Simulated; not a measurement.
# Se4Ge4, r2SCAN: a self-consistent calculation at fixed positions

Program: an electronic-structure code (development build), plane waves with its own PAW datasets. The cell is a known structure type with other elements put in, at an estimated volume, with no exact symmetry. It was generated, and needn't be a real material.

## Input

Lengths are in Å, energies in eV and positions fractional. Keys for the starting density, mixing and convergence are left out.

```yaml
crystal:
  lattice:
    - [10.98538147, -0.06444609, -0.33873932]
    - [-0.02241917, 3.76973708, 0.03262263]
    - [-0.13894153, 0.03846475, 4.33785722]
  atoms:
    - { symbol: Se, position: [0.848945, 0.219614, 0.486128] }
    - { symbol: Se, position: [0.647029, 0.750231, 0.981618] }
    - { symbol: Se, position: [0.353937, 0.256009, 0.011639] }
    - { symbol: Se, position: [0.155683, 0.743537, 0.492406] }
    - { symbol: Ge, position: [0.126961, 0.244735, 0.12986] }
    - { symbol: Ge, position: [0.388264, 0.746961, 0.6364] }
    - { symbol: Ge, position: [0.625252, 0.245206, 0.383452] }
    - { symbol: Ge, position: [0.880818, 0.759053, 0.871522] }
kpoints:
  mp_grid: { grid: [2, 5, 4], shift: [0.5, 0.5, 0.0] }
magnetization:
  spin_polarized: false
scf:
  occupations: { method: cold, width: 0.0167 }
  lower_state_search: "off"
hamiltonian:
  pseudopotentials: { kind: paw }
  xc: r2scan
basis:
  ecutwfc: 500
```

## Result

- Free energy: -39125.3267 eV per cell, -4890.6658 eV per atom (its zero depends on the PAW datasets)
- Energy extrapolated to zero smearing: -39125.3267 eV per cell
- Valence electrons: 120
- k-points at the start of the run: 20
- Spin: not polarised

Electrons near each atom are the smooth valence density's integral over a sphere (radii in Å: Se 1.40, Ge 1.40). The spheres may overlap, only waves up to 11 Å⁻¹ are summed, and the values aren't ionic charges.

| Atom | Electrons |
|---|---|
| Se 1 | 15.14 |
| Se 2 | 15.10 |
| Se 3 | 15.12 |
| Se 4 | 15.14 |
| Ge 5 | 12.76 |
| Ge 6 | 12.70 |
| Ge 7 | 12.72 |
| Ge 8 | 12.69 |

Long-wave Fourier components of the smooth valence density, as the integral over the cell of the density times exp(-iG·r), in electrons:

| h k l | d, Å | Re | Im |
|---|---|---|---|
| 1 0 0 | 10.968 | -1.60 | 0.17 |
| 2 0 0 | 5.484 | -14.6 | 0.11 |
| 0 0 1 | 4.331 | -0.26 | -0.29 |
| 1 0 -1 | 4.117 | -5.46 | 1.11 |
| 1 0 1 | 3.945 | -9.41 | -3.32 |
| 0 1 0 | 3.769 | 2.47 | 0.20 |
| 3 0 0 | 3.656 | -2.40 | 0.21 |
| 1 -1 0 | 3.577 | 1.91 | 3.52 |
| 1 1 0 | 3.553 | 1.90 | 2.76 |
| 2 0 -1 | 3.507 | 28.2 | -1.54 |
| 2 0 1 | 3.300 | -25.1 | 3.26 |
| 2 -1 0 | 3.122 | -3.59 | -0.05 |
| 2 1 0 | 3.090 | 2.71 | 3.53 |
| 3 0 -1 | 2.884 | 23.4 | -1.78 |

This state isn't known to be the ground state.
